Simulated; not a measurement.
# Bi4Br4S4, a composed functional: a self-consistent calculation at fixed positions

Program: an electronic-structure code (development build), plane waves with its own PAW datasets. The cell is disordered. It was generated, and needn't be a real material.

## Input

Lengths are in Å, energies in eV and positions fractional. Keys for the starting density, mixing and convergence are left out.

```yaml
crystal:
  lattice:
    - [8.485904, -0.090239, -0.518728]
    - [-0.835545, 6.266216, -0.224019]
    - [0.455274, 0.632518, 5.826456]
  atoms:
    - { symbol: Bi, position: [0.239782, 0.347495, 0.769788] }
    - { symbol: Bi, position: [0.831185, 0.542162, 0.730318] }
    - { symbol: Bi, position: [0.891602, 0.053138, 0.883007] }
    - { symbol: Bi, position: [0.174662, 0.826867, 0.56515] }
    - { symbol: Br, position: [0.627625, 0.692216, 0.110473] }
    - { symbol: Br, position: [0.458905, 0.997687, 0.859417] }
    - { symbol: Br, position: [0.040227, 0.357017, 0.33002] }
    - { symbol: Br, position: [0.851273, 0.936043, 0.390675] }
    - { symbol: S, position: [0.628727, 0.211056, 0.477312] }
    - { symbol: S, position: [0.365603, 0.225796, 0.228419] }
    - { symbol: S, position: [0.508334, 0.665107, 0.562236] }
    - { symbol: S, position: [0.29728, 0.647311, 0.147241] }
kpoints:
  mp_grid: { grid: [2, 3, 3], shift: [0.5, 0.5, 0.5] }
magnetization:
  spin_polarized: false
scf:
  occupations: { method: fermi_dirac }
  lower_state_search: "off"
hamiltonian:
  pseudopotentials: { kind: paw }
  xc: { exchange: { slater: 0.13, rpbe: 0.87 }, correlation: pbe }
basis:
  ecutwfc: 420
```

## Result

- Free energy: -64104.1661 eV per cell, -5342.0138 eV per atom (its zero depends on the PAW datasets)
- Energy extrapolated to zero smearing: -64104.0156 eV per cell
- Valence electrons: 112
- k-points at the start of the run: 9
- Spin: not polarised

Electrons near each atom are the smooth valence density's integral over a sphere (radii in Å: Bi 1.40, Br 1.40, S 1.32). The spheres may overlap, only waves up to 11 Å⁻¹ are summed, and the values aren't ionic charges.

| Atom | Electrons |
|---|---|
| Bi 1 | 12.61 |
| Bi 2 | 12.62 |
| Bi 3 | 12.69 |
| Bi 4 | 12.61 |
| Br 5 | 6.01 |
| Br 6 | 5.95 |
| Br 7 | 6.02 |
| Br 8 | 6.05 |
| S 9 | 4.97 |
| S 10 | 4.97 |
| S 11 | 5.01 |
| S 12 | 4.99 |

Long-wave Fourier components of the smooth valence density, as its integral over the cell times exp(-iG·r), in electrons:

| h k l | d, Å | Re | Im |
|---|---|---|---|
| 1 0 0 | 8.416 | 9.22 | -3.86 |
| 0 1 0 | 6.250 | 0.11 | 1.68 |
| 0 0 1 | 5.865 | -7.03 | 22.3 |
| 1 -1 0 | 5.396 | 6.71 | 6.38 |
| 1 0 1 | 4.869 | -4.07 | 14.3 |
| 1 0 -1 | 4.758 | -2.24 | -4.14 |
| 1 1 0 | 4.709 | -0.41 | 1.16 |
| 0 1 1 | 4.421 | 4.63 | -9.64 |
| 2 0 0 | 4.208 | -13.3 | 10.7 |
| 0 1 -1 | 4.146 | 0.91 | -4.04 |
| 1 -1 -1 | 4.052 | 3.72 | 12.6 |
| 1 -1 1 | 3.895 | 14.5 | 14.0 |
| 1 1 1 | 3.789 | -4.00 | -4.18 |
| 2 -1 0 | 3.744 | 3.34 | 5.82 |

This state isn't known to be the ground state.
